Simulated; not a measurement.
# Ba3As4Li4, PBE: a self-consistent calculation at fixed positions

Program: an electronic-structure code (development build), plane waves with its own PAW datasets. The cell is a slab in vacuum. It was generated, and needn't be a real material.

## Input

Lengths are in Å, energies in eV and positions fractional. Keys for the starting density, mixing and convergence are left out.

```yaml
crystal:
  lattice:
    - [4.635471, 0.0, 0.0]
    - [-0.221047, 7.238859, 0.0]
    - [0.0, 0.0, 15.911032]
  atoms:
    - { symbol: Ba, position: [0.423896, 0.449632, 0.434241] }
    - { symbol: Ba, position: [0.404148, 0.898781, 0.292931] }
    - { symbol: Ba, position: [0.884006, 0.412527, 0.081612] }
    - { symbol: As, position: [0.849335, 0.737097, 0.442812] }
    - { symbol: As, position: [0.847666, 0.083446, 0.425641] }
    - { symbol: As, position: [0.457051, 0.405571, 0.209028] }
    - { symbol: As, position: [0.948101, 0.906344, 0.147298] }
    - { symbol: Li, position: [0.415894, 0.118948, 0.118899] }
    - { symbol: Li, position: [0.421453, 0.745828, 0.130386] }
    - { symbol: Li, position: [0.848777, 0.262785, 0.242768] }
    - { symbol: Li, position: [0.865012, 0.607643, 0.237188] }
kpoints:
  mp_grid: { grid: [4, 3, 1], shift: [0.0, 0.0, 0.0] }
magnetization:
  spin_polarized: false
scf:
  occupations: { method: fermi_dirac }
  lower_state_search: "off"
hamiltonian:
  pseudopotentials: { kind: paw }
  xc: pbe
basis:
  ecutwfc: 420
```

## Result

- Free energy: -38096.8231 eV per cell, -3463.3476 eV per atom (its zero depends on the PAW datasets)
- Energy extrapolated to zero smearing: -38096.7366 eV per cell
- Valence electrons: 102
- k-points at the start of the run: 7
- Spin: not polarised

Electrons near each atom are the smooth valence density's integral over a sphere (radii in Å: Ba 1.40, As 1.40, Li 1.40). The spheres may overlap, only waves up to 11 Å⁻¹ are summed, and the values aren't ionic charges.

| Atom | Electrons |
|---|---|
| Ba 1 | 7.40 |
| Ba 2 | 7.43 |
| Ba 3 | 7.46 |
| As 4 | 14.00 |
| As 5 | 13.90 |
| As 6 | 14.24 |
| As 7 | 14.06 |
| Li 8 | 2.73 |
| Li 9 | 2.78 |
| Li 10 | 2.97 |
| Li 11 | 2.88 |

Long-wave Fourier components of the smooth valence density, as the integral over the cell of the density times exp(-iG·r), in electrons:

| h k l | d, Å | Re | Im |
|---|---|---|---|
| 0 0 1 | 15.911 | -13.0 | -65.7 |
| 0 0 2 | 7.955 | 0.17 | -2.75 |
| 0 1 0 | 7.239 | 2.97 | 4.99 |
| 0 1 1 | 6.589 | -3.53 | -7.93 |
| 0 1 -1 | 6.589 | -6.66 | -4.16 |
| 0 1 2 | 5.354 | 0.16 | 9.20 |
| 0 1 -2 | 5.354 | 5.42 | -0.55 |
| 0 0 3 | 5.304 | -31.3 | -26.9 |
| 1 0 0 | 4.633 | 7.45 | 20.3 |
| 1 0 1 | 4.449 | 5.84 | -10.5 |
| 1 0 -1 | 4.449 | -9.62 | -12.5 |
| 0 1 3 | 4.278 | 6.87 | -14.6 |
| 0 1 -3 | 4.278 | -5.44 | 6.24 |
| 1 0 2 | 4.004 | 8.70 | 13.1 |

This state isn't known to be the ground state.
